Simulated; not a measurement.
# Co8B2Pr2, PBE: a self-consistent calculation at fixed positions

Program: an electronic-structure code (development build), plane waves with its own PAW datasets. The cell matches entry 1511071 of the Crystallography Open Database, at 0.990 times its volume per atom.

## Input

Lengths are in Å, energies in eV and positions fractional. Keys for the starting density, mixing and convergence are left out.

```yaml
crystal:
  lattice:
    - [5.101117, 0.0, 0.0]
    - [-2.550559, 4.417699, 0.0]
    - [0.0, 0.0, 6.865278]
  atoms:
    - { symbol: Co, position: [0.3333, 0.6667, 0.0] }
    - { symbol: Co, position: [0.6666, 0.3333, 0.0] }
    - { symbol: B, position: [0.3333, 0.6667, 0.5] }
    - { symbol: B, position: [0.6666, 0.3333, 0.5] }
    - { symbol: Co, position: [0.5, 0.0, 0.286] }
    - { symbol: Co, position: [0.5, 0.5, 0.286] }
    - { symbol: Co, position: [0.0, 0.5, 0.286] }
    - { symbol: Co, position: [0.0, 0.5, 0.714] }
    - { symbol: Co, position: [0.5, 0.5, 0.714] }
    - { symbol: Co, position: [0.5, 0.0, 0.714] }
    - { symbol: Pr, position: [0.0, 0.0, 0.0] }
    - { symbol: Pr, position: [0.0, 0.0, 0.5] }
kpoints:
  mp_grid: { grid: [4, 4, 3], shift: [0.0, 0.0, 0.5] }
magnetization:
  spin_polarized: false
scf:
  occupations: { method: cold, width: 0.0102 }
  lower_state_search: "off"
hamiltonian:
  pseudopotentials: { kind: paw }
  xc: pbe
basis:
  ecutwfc: 420
```

## Result

- Free energy: -55192.2817 eV per cell, -4599.3568 eV per atom (its zero depends on the PAW datasets)
- Energy extrapolated to zero smearing: -55192.2819 eV per cell
- Valence electrons: 168
- k-points at the start of the run: 14
- Spin: not polarised

Electrons near each atom are the smooth valence density's integral over a sphere (radii in Å: Co 1.39, B 1.15, Pr 1.40). The spheres may overlap, only waves up to 11 Å⁻¹ are summed, and the values aren't ionic charges.

| Atom | Electrons |
|---|---|
| Co 1 | 16.75 |
| Co 2 | 16.75 |
| B 3 | 3.03 |
| B 4 | 3.03 |
| Co 5 | 17.06 |
| Co 6 | 17.06 |
| Co 7 | 17.06 |
| Co 8 | 17.06 |
| Co 9 | 17.06 |
| Co 10 | 17.06 |
| Pr 11 | 10.56 |
| Pr 12 | 10.52 |

Long-wave Fourier components of the smooth valence density, as its integral over the cell times exp(-iG·r), in electrons:

| h k l | d, Å | Re | Im |
|---|---|---|---|
| 0 0 1 | 6.865 | 5.26 | 0.00 |
| 0 1 0 | 4.418 | -29.1 | 0.00 |
| 1 0 0 | 4.418 | -29.1 | -0.01 |
| 1 -1 0 | 4.418 | -29.1 | -0.01 |
| 0 1 1 | 3.715 | -5.83 | 0.00 |
| 0 1 -1 | 3.715 | -5.83 | 0.00 |
| 1 0 1 | 3.715 | -5.83 | 0.00 |
| 1 0 -1 | 3.715 | -5.83 | 0.00 |
| 1 -1 1 | 3.715 | -5.83 | 0.00 |
| 1 -1 -1 | 3.715 | -5.83 | 0.00 |
| 0 0 2 | 3.433 | -28.8 | 0.00 |
| 0 1 2 | 2.711 | 17.8 | 0.00 |
| 0 1 -2 | 2.711 | 17.8 | 0.00 |
| 1 0 2 | 2.711 | 17.8 | 0.00 |

This state isn't known to be the ground state.
